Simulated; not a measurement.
# Ta4Al4O16, LDA: a self-consistent calculation at fixed positions

Program: an electronic-structure code (development build), plane waves with its own PAW datasets. The cell is a slab in vacuum. It was generated, and needn't be a real material.

## Input

Lengths are in Å, energies in eV and positions fractional. Keys for the starting density, mixing and convergence are left out.

```yaml
crystal:
  lattice:
    - [6.279781, 0.0, 0.0]
    - [-1.141935, -3.707647, 0.0]
    - [0.0, 0.0, 27.8433651]
  atoms:
    - { symbol: Ta, position: [0.346877, 0.194415, 0.36917175] }
    - { symbol: Ta, position: [0.682299, 0.439182, 0.59142029] }
    - { symbol: Ta, position: [0.072667, 0.089842, 0.47498113] }
    - { symbol: Ta, position: [0.401789, 0.296703, 0.69472081] }
    - { symbol: Al, position: [0.678421, 0.39566, 0.45962682] }
    - { symbol: Al, position: [0.997971, 0.600402, 0.68263305] }
    - { symbol: Al, position: [0.761328, 0.909218, 0.38090009] }
    - { symbol: Al, position: [0.076568, 0.121495, 0.60380477] }
    - { symbol: O, position: [0.325558, 0.163426, 0.30527919] }
    - { symbol: O, position: [0.659825, 0.391443, 0.5260097] }
    - { symbol: O, position: [0.765456, 0.911665, 0.31364737] }
    - { symbol: O, position: [0.098238, 0.113625, 0.53851781] }
    - { symbol: O, position: [0.690901, 0.382046, 0.38969215] }
    - { symbol: O, position: [0.020557, 0.613254, 0.61304809] }
    - { symbol: O, position: [0.725863, 0.919402, 0.45232807] }
    - { symbol: O, position: [0.074823, 0.150658, 0.67307094] }
    - { symbol: O, position: [0.385179, 0.234526, 0.45033581] }
    - { symbol: O, position: [0.69313, 0.426925, 0.67351336] }
    - { symbol: O, position: [0.048621, 0.053945, 0.39039597] }
    - { symbol: O, position: [0.381316, 0.269601, 0.61462529] }
    - { symbol: O, position: [0.426021, 0.753742, 0.37566512] }
    - { symbol: O, position: [0.760954, 0.982386, 0.60094267] }
    - { symbol: O, position: [0.992908, 0.548529, 0.46506931] }
    - { symbol: O, position: [0.323962, 0.766923, 0.68765431] }
kpoints:
  mp_grid: { grid: [3, 5, 1], shift: [0.5, 0.0, 0.0] }
magnetization:
  spin_polarized: false
scf:
  occupations: { method: fermi_dirac, width: 0.0514 }
  lower_state_search: "off"
hamiltonian:
  pseudopotentials: { kind: paw }
  xc: lda
efield:
  axis: 3
  dipole_correction: true
basis:
  ecutwfc: 420
```

## Result

- Free energy: -49683.3362 eV per cell, -2070.1390 eV per atom (its zero depends on the PAW datasets)
- Energy extrapolated to zero smearing: -49683.2493 eV per cell
- Valence electrons: 160
- k-points at the start of the run: 8
- Spin: not polarised

Electrons near each atom are the smooth valence density's integral over a sphere (radii in Å: Ta 1.40, Al 1.40, O 0.95). The spheres may overlap, only waves up to 11 Å⁻¹ are summed, and the values aren't ionic charges.

| Atom | Electrons |
|---|---|
| Ta 1 | 12.20 |
| Ta 2 | 11.93 |
| Ta 3 | 11.88 |
| Ta 4 | 11.72 |
| Al 5 | 3.97 |
| Al 6 | 3.08 |
| Al 7 | 3.72 |
| Al 8 | 3.85 |
| O 9 | 5.55 |
| O 10 | 5.74 |
| O 11 | 5.26 |
| O 12 | 5.84 |
| O 13 | 5.79 |
| O 14 | 5.81 |
| O 15 | 5.77 |
| O 16 | 5.81 |
| O 17 | 5.77 |
| O 18 | 5.83 |
| O 19 | 5.84 |
| O 20 | 5.79 |
| O 21 | 5.77 |
| O 22 | 5.82 |
| O 23 | 5.81 |
| O 24 | 5.78 |

Long-wave Fourier components of the smooth valence density, as its integral over the cell times exp(-iG·r), in electrons:

| h k l | d, Å | Re | Im |
|---|---|---|---|
| 0 0 1 | 27.843 | -114 | 11.3 |
| 0 0 2 | 13.922 | 19.9 | -4.72 |
| 0 0 3 | 9.281 | 37.7 | -12.9 |
| 0 0 4 | 6.961 | -30.1 | 20.6 |
| 1 0 0 | 6.002 | -5.98 | -3.15 |
| 1 0 1 | 5.867 | -3.17 | -2.11 |
| 1 0 -1 | 5.867 | -1.52 | -4.29 |
| 0 0 5 | 5.569 | -1.92 | -11.4 |
| 1 0 2 | 5.511 | 24.8 | 8.86 |
| 1 0 -2 | 5.511 | 9.30 | 17.0 |
| 1 0 3 | 5.040 | -36.5 | -6.22 |
| 1 0 -3 | 5.040 | -5.66 | -15.9 |
| 0 0 6 | 4.641 | 11.3 | -0.26 |
| 1 0 4 | 4.545 | 25.2 | -1.16 |

This state isn't known to be the ground state.
